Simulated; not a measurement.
# Se4C4F4, a composed functional: a self-consistent calculation at fixed positions

Program: an electronic-structure code (development build), plane waves with its own PAW datasets. The cell is a known structure type with other elements put in, at an estimated volume. It was generated, and needn't be a real material.

## Input

Lengths are in Å, energies in eV and positions fractional. Keys for the starting density, mixing and convergence are left out.

```yaml
crystal:
  lattice:
    - [8.75139, 0.0, 0.0]
    - [0.0, 5.574685, 0.0]
    - [0.0, 0.0, 3.602267]
  atoms:
    - { symbol: Se, position: [0.4216, 0.2332, 0.25] }
    - { symbol: Se, position: [0.5784, 0.7668, 0.75] }
    - { symbol: Se, position: [0.9216, 0.2668, 0.25] }
    - { symbol: Se, position: [0.0784, 0.7332, 0.75] }
    - { symbol: C, position: [0.1647, 0.0328, 0.25] }
    - { symbol: C, position: [0.8353, 0.9672, 0.75] }
    - { symbol: C, position: [0.6647, 0.4672, 0.25] }
    - { symbol: C, position: [0.3353, 0.5328, 0.75] }
    - { symbol: F, position: [0.469, 0.096, 0.75] }
    - { symbol: F, position: [0.531, 0.904, 0.25] }
    - { symbol: F, position: [0.969, 0.404, 0.75] }
    - { symbol: F, position: [0.031, 0.596, 0.25] }
kpoints:
  mp_grid: { grid: [2, 3, 5], shift: [0.5, 0.0, 0.0] }
magnetization:
  spin_polarized: false
scf:
  occupations: { method: fermi_dirac }
  lower_state_search: "off"
hamiltonian:
  pseudopotentials: { kind: paw }
  xc: { exchange: r2scan, correlation: pbe }
basis:
  ecutwfc: 500
```

## Result

- Free energy: -26123.0417 eV per cell, -2176.9201 eV per atom (its zero depends on the PAW datasets)
- Energy extrapolated to zero smearing: -26122.9350 eV per cell
- Valence electrons: 108
- k-points at the start of the run: 6
- Spin: not polarised

Electrons near each atom are the smooth valence density's integral over a sphere (radii in Å: Se 1.40, C 1.06, F 0.96). The spheres may overlap, only waves up to 11 Å⁻¹ are summed, and the values aren't ionic charges.

| Atom | Electrons |
|---|---|
| Se 1 | 14.92 |
| Se 2 | 14.92 |
| Se 3 | 14.92 |
| Se 4 | 14.92 |
| C 5 | 3.08 |
| C 6 | 3.08 |
| C 7 | 3.08 |
| C 8 | 3.08 |
| F 9 | 6.83 |
| F 10 | 6.83 |
| F 11 | 6.83 |
| F 12 | 6.83 |

Long-wave Fourier components of the smooth valence density, as its integral over the cell times exp(-iG·r), in electrons:

| h k l | d, Å | Re | Im |
|---|---|---|---|
| 1 1 0 | 4.702 | -18.7 | 0.00 |
| 1 -1 0 | 4.702 | -18.7 | 0.00 |
| 2 0 0 | 4.376 | 45.3 | 0.00 |
| 2 1 0 | 3.442 | 41.4 | 0.00 |
| 2 -1 0 | 3.442 | -41.4 | 0.00 |
| 0 1 1 | 3.026 | -32.4 | 0.00 |
| 0 1 -1 | 3.026 | 32.4 | 0.00 |
| 1 1 1 | 2.860 | -5.51 | 0.00 |
| 1 1 -1 | 2.860 | 5.51 | 0.00 |
| 1 -1 1 | 2.860 | -5.51 | 0.00 |
| 1 -1 -1 | 2.860 | 5.51 | 0.00 |
| 0 2 0 | 2.787 | -25.2 | 0.00 |
| 2 0 1 | 2.781 | 19.2 | 0.00 |
| 2 0 -1 | 2.781 | -19.2 | 0.00 |

This state isn't known to be the ground state.
